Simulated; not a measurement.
# BaAlGeH, a composed functional: a self-consistent calculation at fixed positions

Program: an electronic-structure code (development build), plane waves with its own PAW datasets. The cell is a known structure type with other elements put in, at an estimated volume, with no exact symmetry. It was generated, and needn't be a real material.

## Input

Lengths are in Å, energies in eV and positions fractional. Keys for the starting density, mixing and convergence are left out.

```yaml
crystal:
  lattice:
    - [2.12912713, 3.92270866, -0.03210013]
    - [-2.20627687, 3.96725161, 0.12312164]
    - [-0.18634703, 0.06308887, 5.44467383]
  atoms:
    - { symbol: Ba, position: [0.999223, 0.053896, 0.998943] }
    - { symbol: Al, position: [0.65277, 0.690396, 0.526126] }
    - { symbol: Ge, position: [0.345661, 0.325954, 0.449294] }
    - { symbol: H, position: [0.703188, 0.653922, 0.87591] }
kpoints:
  mp_grid: { grid: [5, 5, 4], shift: [0.5, 0.5, 0.5] }
magnetization:
  spin_polarized: false
scf:
  occupations: { method: fermi_dirac, width: 0.0109 }
  lower_state_search: "off"
hamiltonian:
  pseudopotentials: { kind: paw }
  xc: { exchange: r2scan, correlation: pbe }
basis:
  ecutwfc: 500
```

## Result

- Free energy: -10824.9999 eV per cell, -2706.2500 eV per atom (its zero depends on the PAW datasets)
- Energy extrapolated to zero smearing: -10824.9999 eV per cell
- Valence electrons: 28
- k-points at the start of the run: 50
- Spin: not polarised

Electrons near each atom are the smooth valence density's integral over a sphere (radii in Å: Ba 1.40, Al 1.40, Ge 1.40, H 0.66). The spheres may overlap, only waves up to 11 Å⁻¹ are summed, and the values aren't ionic charges.

| Atom | Electrons |
|---|---|
| Ba 1 | 7.37 |
| Al 2 | 2.00 |
| Ge 3 | 13.00 |
| H 4 | 0.67 |

Long-wave Fourier components of the smooth valence density, as its integral over the cell times exp(-iG·r), in electrons:

| h k l | d, Å | Re | Im |
|---|---|---|---|
| 0 0 1 | 5.434 | -6.04 | -2.89 |
| 1 1 0 | 3.944 | -1.69 | 6.64 |
| 0 1 0 | 3.824 | -1.38 | -9.82 |
| 1 0 0 | 3.764 | -2.23 | -7.41 |
| 0 1 1 | 3.239 | 4.60 | 8.33 |
| 1 1 1 | 3.226 | 11.6 | -8.57 |
| 1 0 -1 | 3.169 | 12.5 | 6.37 |
| 1 1 -1 | 3.159 | 4.67 | -10.7 |
| 0 1 -1 | 3.026 | 10.6 | 6.03 |
| 1 0 1 | 3.024 | 5.66 | 9.32 |
| 0 0 2 | 2.717 | 10.3 | 6.07 |
| 0 1 2 | 2.294 | 2.46 | -8.78 |
| 1 2 0 | 2.266 | 9.76 | -0.93 |
| 1 1 2 | 2.261 | -5.08 | 2.44 |

This state isn't known to be the ground state.
